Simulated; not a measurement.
# PS2, a composed functional: a self-consistent calculation at fixed positions

Program: an electronic-structure code (development build), plane waves with its own PAW datasets. The system is an isolated atom, molecule or cluster in a periodic box.

## Input

Lengths are in Å, energies in eV and positions fractional. Keys for the starting density, mixing and convergence are left out.

```yaml
crystal:
  lattice:
    - [10.576353, 0.0, 0.0]
    - [0.0, 10.158292, 0.0]
    - [0.0, 0.0, 11.785869]
  atoms:
    - { symbol: P, position: [0.572619754, 0.461684693, 0.448164395] }
    - { symbol: S, position: [0.427380246, 0.55503107, 0.383520665] }
    - { symbol: S, position: [0.559353138, 0.44496893, 0.616479335] }
kpoints:
  mp_grid: { grid: [1, 1, 1], shift: [0, 0, 0] }
magnetization:
  spin_polarized: false
scf:
  occupations: { method: fermi_dirac }
hamiltonian:
  pseudopotentials: { kind: paw }
  xc:
    exchange: pbe
    correlation: pbe
    exx: { coeff: 0.371, omega: 0.196 }
basis:
  ecutwfc: 420
```

## Result

- Free energy: -2559.7478 eV per cell, -853.2493 eV per atom (its zero depends on the PAW datasets)
- Valence electrons: 17
- k-points at the start of the run: 1
- Spin: not polarised

Electrons near each atom are the smooth valence density's integral over a sphere (radii in Å: P 1.39, S 1.32). The spheres may overlap, only waves up to 11 Å⁻¹ are summed, and the values aren't ionic charges.

| Atom | Electrons |
|---|---|
| P 1 | 4.83 |
| S 2 | 5.33 |
| S 3 | 5.28 |

Long-wave Fourier components of the smooth valence density, as its integral over the cell times exp(-iG·r), in electrons:

| h k l | d, Å | Re | Im |
|---|---|---|---|
| 0 0 1 | 11.786 | -12.8 | -1.41 |
| 1 0 0 | 10.576 | -14.3 | 1.53 |
| 0 1 0 | 10.158 | -14.9 | -1.06 |
| 1 0 1 | 7.872 | 8.48 | -0.33 |
| 1 0 -1 | 7.872 | 13.1 | -2.51 |
| 0 1 1 | 7.695 | 13.3 | 2.22 |
| 0 1 -1 | 7.695 | 9.11 | -0.33 |
| 1 1 0 | 7.326 | 14.4 | -0.45 |
| 1 -1 0 | 7.326 | 10.7 | -2.23 |
| 1 1 1 | 6.222 | -10.6 | -0.70 |
| 1 1 -1 | 6.222 | -11.0 | 1.61 |
| 1 -1 1 | 6.222 | -4.26 | 1.22 |
| 1 -1 -1 | 6.222 | -11.9 | 2.87 |
| 0 0 2 | 5.893 | 3.95 | 2.06 |

This state isn't known to be the ground state.
